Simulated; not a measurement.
# Au4Se8Na4, PBE: a self-consistent calculation at fixed positions

Program: an electronic-structure code (development build), plane waves with its own PAW datasets. The cell is strained, with displaced atoms. It was generated, and needn't be a real material.

## Input

Lengths are in Å, energies in eV and positions fractional. Keys for the starting density, mixing and convergence are left out.

```yaml
crystal:
  lattice:
    - [6.803162, 0.04411, 0.10023]
    - [0.052836, 8.190576, -0.115858]
    - [-1.625885, -0.100907, 6.379772]
  atoms:
    - { symbol: Au, position: [0.213158, 0.629267, 0.003144] }
    - { symbol: Au, position: [0.784425, 0.133494, 0.502985] }
    - { symbol: Au, position: [0.788573, 0.371581, 0.993472] }
    - { symbol: Au, position: [0.216738, 0.866409, 0.517771] }
    - { symbol: Se, position: [0.416764, 0.830667, 0.25757] }
    - { symbol: Se, position: [0.587986, 0.33248, 0.246127] }
    - { symbol: Se, position: [0.586801, 0.168461, 0.749872] }
    - { symbol: Se, position: [0.413761, 0.670647, 0.748836] }
    - { symbol: Na, position: [0.276221, 0.369034, 0.491052] }
    - { symbol: Na, position: [0.721746, 0.861428, 0.011506] }
    - { symbol: Na, position: [0.724657, 0.636284, 0.513486] }
    - { symbol: Na, position: [0.273836, 0.13287, 0.987204] }
    - { symbol: Se, position: [0.967458, 0.579706, 0.211153] }
    - { symbol: Se, position: [0.024193, 0.069468, 0.281676] }
    - { symbol: Se, position: [0.0253, 0.425463, 0.794286] }
    - { symbol: Se, position: [0.981585, 0.92634, 0.71415] }
kpoints:
  mp_grid: { grid: [3, 3, 3], shift: [0.5, 0.0, 0.0] }
magnetization:
  spin_polarized: false
scf:
  occupations: { method: fermi_dirac }
  lower_state_search: "off"
hamiltonian:
  pseudopotentials: { kind: paw }
  xc: pbe
basis:
  ecutwfc: 420
```

## Result

- Free energy: -102302.3542 eV per cell, -6393.8971 eV per atom (its zero depends on the PAW datasets)
- Energy extrapolated to zero smearing: -102302.3523 eV per cell
- Valence electrons: 240
- k-points at the start of the run: 14
- Spin: not polarised

Electrons near each atom are the smooth valence density's integral over a sphere (radii in Å: Au 1.40, Se 1.40, Na 1.40). The spheres may overlap, only waves up to 11 Å⁻¹ are summed, and the values aren't ionic charges.

| Atom | Electrons |
|---|---|
| Au 1 | 18.11 |
| Au 2 | 18.08 |
| Au 3 | 18.16 |
| Au 4 | 18.14 |
| Se 5 | 15.15 |
| Se 6 | 15.14 |
| Se 7 | 15.22 |
| Se 8 | 15.20 |
| Na 9 | 8.26 |
| Na 10 | 8.29 |
| Na 11 | 8.28 |
| Na 12 | 8.29 |
| Se 13 | 15.22 |
| Se 14 | 15.11 |
| Se 15 | 15.31 |
| Se 16 | 15.27 |

Long-wave Fourier components of the smooth valence density, as the integral over the cell of the density times exp(-iG·r), in electrons:

| h k l | d, Å | Re | Im |
|---|---|---|---|
| 0 1 0 | 8.188 | -0.41 | 1.43 |
| 1 0 0 | 6.617 | 17.3 | 0.46 |
| 0 0 1 | 6.401 | 1.00 | 2.63 |
| 1 0 -1 | 5.251 | 0.24 | -0.01 |
| 1 1 0 | 5.161 | 43.0 | -1.12 |
| 1 -1 0 | 5.132 | -43.2 | -1.04 |
| 0 1 -1 | 5.114 | -34.4 | -2.16 |
| 0 1 1 | 4.975 | -33.3 | -0.07 |
| 1 1 -1 | 4.477 | -6.90 | -2.06 |
| 1 -1 -1 | 4.365 | -3.73 | 1.65 |
| 1 0 1 | 4.144 | 4.18 | 0.99 |
| 0 2 0 | 4.094 | -4.53 | 0.12 |
| 1 -1 1 | 3.720 | -36.5 | -2.82 |
| 1 1 1 | 3.676 | -37.8 | 1.51 |

This state isn't known to be the ground state.
